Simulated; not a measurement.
# Fe2C2O6, r2SCAN: a self-consistent calculation at fixed positions

Program: an electronic-structure code (development build), plane waves with its own PAW datasets. The cell is disordered. It was generated, and needn't be a real material.

## Input

Lengths are in Å, energies in eV and positions fractional. Keys for the starting density, mixing and convergence are left out.

```yaml
crystal:
  lattice:
    - [4.110907, -0.888795, 0.151385]
    - [-0.112165, 3.914767, 0.820034]
    - [0.393687, 0.374104, 5.009915]
  atoms:
    - { symbol: Fe, position: [0.245079, 0.549131, 0.516033] }
    - { symbol: Fe, position: [0.571842, 0.996831, 0.023314] }
    - { symbol: C, position: [0.092671, 0.580628, 0.996874] }
    - { symbol: C, position: [0.073382, 0.077828, 0.146202] }
    - { symbol: O, position: [0.216764, 0.979486, 0.697811] }
    - { symbol: O, position: [0.827579, 0.001465, 0.624416] }
    - { symbol: O, position: [0.791538, 0.550114, 0.768422] }
    - { symbol: O, position: [0.637915, 0.262278, 0.398542] }
    - { symbol: O, position: [0.786451, 0.71549, 0.414681] }
    - { symbol: O, position: [0.423648, 0.423262, 0.143055] }
kpoints:
  mp_grid: { grid: [5, 5, 4], shift: [0.5, 0.5, 0.0] }
magnetization:
  spin_polarized: false
scf:
  occupations: { method: fermi_dirac }
  lower_state_search: "off"
hamiltonian:
  pseudopotentials: { kind: paw }
  xc: r2scan
basis:
  ecutwfc: 500
```

## Result

- Free energy: -12849.9817 eV per cell, -1284.9982 eV per atom (its zero depends on the PAW datasets)
- Energy extrapolated to zero smearing: -12849.8152 eV per cell
- Valence electrons: 76
- k-points at the start of the run: 51
- Spin: not polarised

Electrons near each atom are the smooth valence density's integral over a sphere (radii in Å: Fe 1.40, C 1.06, O 0.95). The spheres may overlap, only waves up to 11 Å⁻¹ are summed, and the values aren't ionic charges.

| Atom | Electrons |
|---|---|
| Fe 1 | 15.48 |
| Fe 2 | 15.68 |
| C 3 | 3.44 |
| C 4 | 3.44 |
| O 5 | 5.56 |
| O 6 | 5.54 |
| O 7 | 5.60 |
| O 8 | 5.52 |
| O 9 | 5.56 |
| O 10 | 5.64 |

Long-wave Fourier components of the smooth valence density, as its integral over the cell times exp(-iG·r), in electrons:

| h k l | d, Å | Re | Im |
|---|---|---|---|
| 0 0 1 | 4.776 | -5.28 | 0.94 |
| 1 0 0 | 4.040 | -8.34 | 0.51 |
| 0 1 0 | 3.711 | 0.00 | 3.78 |
| 0 1 1 | 3.492 | 10.8 | -2.00 |
| 1 0 1 | 3.379 | -9.54 | 14.3 |
| 1 -1 0 | 3.184 | -6.57 | 6.49 |
| 1 0 -1 | 2.855 | -10.6 | -1.10 |
| 1 -1 -1 | 2.822 | -8.94 | -1.09 |
| 0 1 -1 | 2.574 | 18.1 | -5.98 |
| 1 -1 1 | 2.505 | -3.56 | -4.55 |
| 1 1 1 | 2.492 | -5.30 | -6.68 |
| 1 1 0 | 2.432 | -3.68 | 15.5 |
| 0 0 2 | 2.388 | 15.7 | -8.15 |
| 0 1 2 | 2.363 | -1.91 | -3.12 |

This state isn't known to be the ground state.
